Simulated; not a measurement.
# Y2Mn4, PBE: a self-consistent calculation at fixed positions

Program: an electronic-structure code (development build), plane waves with its own PAW datasets. The cell is a known structure type with other elements put in, then strained and with its atoms displaced. It was generated, and needn't be a real material.

## Input

Lengths are in Å, energies in eV and positions fractional. Keys for the starting density, mixing and convergence are left out.

```yaml
crystal:
  lattice:
    - [-0.003065, 3.908373, 3.780725]
    - [3.85474, -0.016489, 3.794148]
    - [3.898987, 3.966044, -0.060736]
  atoms:
    - { symbol: "Y", position: [0.007147, 0.001467, 0.003257] }
    - { symbol: "Y", position: [0.246396, 0.247347, 0.273229] }
    - { symbol: Mn, position: [0.630198, 0.622068, 0.621177] }
    - { symbol: Mn, position: [0.142339, 0.635523, 0.610349] }
    - { symbol: Mn, position: [0.5964, 0.640175, 0.126123] }
    - { symbol: Mn, position: [0.629519, 0.143193, 0.613538] }
kpoints:
  mp_grid: { grid: [4, 4, 4], shift: [0.0, 0.0, 0.0] }
magnetization:
  spin_polarized: false
scf:
  occupations: { method: tetrahedron }
  lower_state_search: "off"
hamiltonian:
  pseudopotentials: { kind: paw }
  xc: pbe
basis:
  ecutwfc: 420
```

## Result

- Free energy: -23289.9463 eV per cell, -3881.6577 eV per atom (its zero depends on the PAW datasets)
- Valence electrons: 82
- k-points at the start of the run: 36
- Spin: not polarised

Electrons near each atom are the smooth valence density's integral over a sphere (radii in Å: Y 1.40, Mn 1.40). The spheres may overlap, only waves up to 11 Å⁻¹ are summed, and the values aren't ionic charges.

| Atom | Electrons |
|---|---|
| Y 1 | 8.87 |
| Y 2 | 8.89 |
| Mn 3 | 14.30 |
| Mn 4 | 14.32 |
| Mn 5 | 14.29 |
| Mn 6 | 14.30 |

Long-wave Fourier components of the smooth valence density, as its integral over the cell times exp(-iG·r), in electrons:

| h k l | d, Å | Re | Im |
|---|---|---|---|
| 0 0 1 | 4.542 | -13.1 | 8.35 |
| 0 1 0 | 4.474 | -9.84 | 10.4 |
| 1 0 0 | 4.454 | -12.0 | 7.77 |
| 1 1 1 | 4.448 | -10.1 | -9.98 |
| 1 0 1 | 3.945 | -1.42 | 0.23 |
| 0 1 1 | 3.878 | 2.60 | 0.62 |
| 1 1 0 | 3.817 | 4.59 | -0.89 |
| 1 1 2 | 2.780 | 9.36 | -2.56 |
| 0 1 -1 | 2.769 | 9.47 | 1.90 |
| 1 -1 0 | 2.751 | 9.04 | 1.61 |
| 1 0 -1 | 2.737 | 9.52 | -0.71 |
| 2 1 1 | 2.717 | 8.98 | 2.65 |
| 1 2 1 | 2.704 | 9.17 | -0.89 |
| 1 0 2 | 2.390 | 15.8 | 17.1 |

This state isn't known to be the ground state.
